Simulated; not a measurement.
# K2RbS2, r2SCAN0: a self-consistent calculation at fixed positions

Program: an electronic-structure code (development build), plane waves with its own PAW datasets. The cell is a known structure type with other elements put in, at an estimated volume. It was generated, and needn't be a real material.

## Input

Lengths are in Å, energies in eV and positions fractional. Keys for the starting density, mixing and convergence are left out.

```yaml
crystal:
  lattice:
    - [0.0, 0.0, 3.857936]
    - [5.03466, -3.804204, 1.928968]
    - [5.03466, 3.804204, -1.928968]
  atoms:
    - { symbol: K, position: [0.5, 0.692, 0.692] }
    - { symbol: K, position: [0.5, 0.308, 0.308] }
    - { symbol: Rb, position: [0.0, 0.0, 0.0] }
    - { symbol: S, position: [0.716, 0.784, 0.216] }
    - { symbol: S, position: [0.284, 0.216, 0.784] }
kpoints:
  mp_grid: { grid: [4, 2, 2], shift: [0, 0, 0] }
magnetization:
  spin_polarized: false
scf:
  occupations: { method: cold, width: 0.0776 }
hamiltonian:
  pseudopotentials: { kind: paw }
  xc: r2scan0
basis:
  ecutwfc: 500
```

## Result

The hybrid ran on the mesh above. Its free energy and density were then corrected to a 5×3×3 mesh, by adding the change that an r2SCAN run showed between the two meshes.

- Free energy: -8174.3106 eV per cell, -1634.8621 eV per atom (its zero depends on the PAW datasets)
- Valence electrons: 39
- k-points at the start of the run: 9
- Spin: not polarised

Electrons near each atom are the smooth valence density's integral over a sphere (radii in Å: K 1.40, Rb 1.40, S 1.32). The spheres may overlap, only waves up to 11 Å⁻¹ are summed, and the values aren't ionic charges.

| Atom | Electrons |
|---|---|
| K 1 | 7.81 |
| K 2 | 7.81 |
| Rb 3 | 7.88 |
| S 4 | 5.33 |
| S 5 | 5.33 |

Long-wave Fourier components of the smooth valence density, as its integral over the cell times exp(-iG·r), in electrons:

| h k l | d, Å | Re | Im |
|---|---|---|---|
| 0 0 1 | 6.070 | 3.99 | 0.00 |
| 0 1 0 | 6.070 | 3.99 | 0.00 |
| 0 1 1 | 5.035 | 5.93 | 0.00 |
| 0 1 -1 | 3.804 | 10.5 | 0.00 |
| 1 0 -1 | 3.603 | 2.10 | 0.00 |
| 1 1 0 | 3.603 | 2.10 | 0.00 |
| 1 0 0 | 3.441 | -7.92 | 0.00 |
| 1 1 -1 | 3.441 | -7.93 | 0.00 |
| 0 1 2 | 3.071 | 14.6 | 0.00 |
| 0 2 1 | 3.071 | 14.6 | 0.00 |
| 0 0 2 | 3.035 | -8.23 | 0.00 |
| 0 2 0 | 3.035 | -8.23 | 0.00 |
| 1 0 -2 | 2.841 | 10.1 | 0.00 |
| 1 1 1 | 2.841 | 10.1 | 0.00 |

This state isn't known to be the ground state.
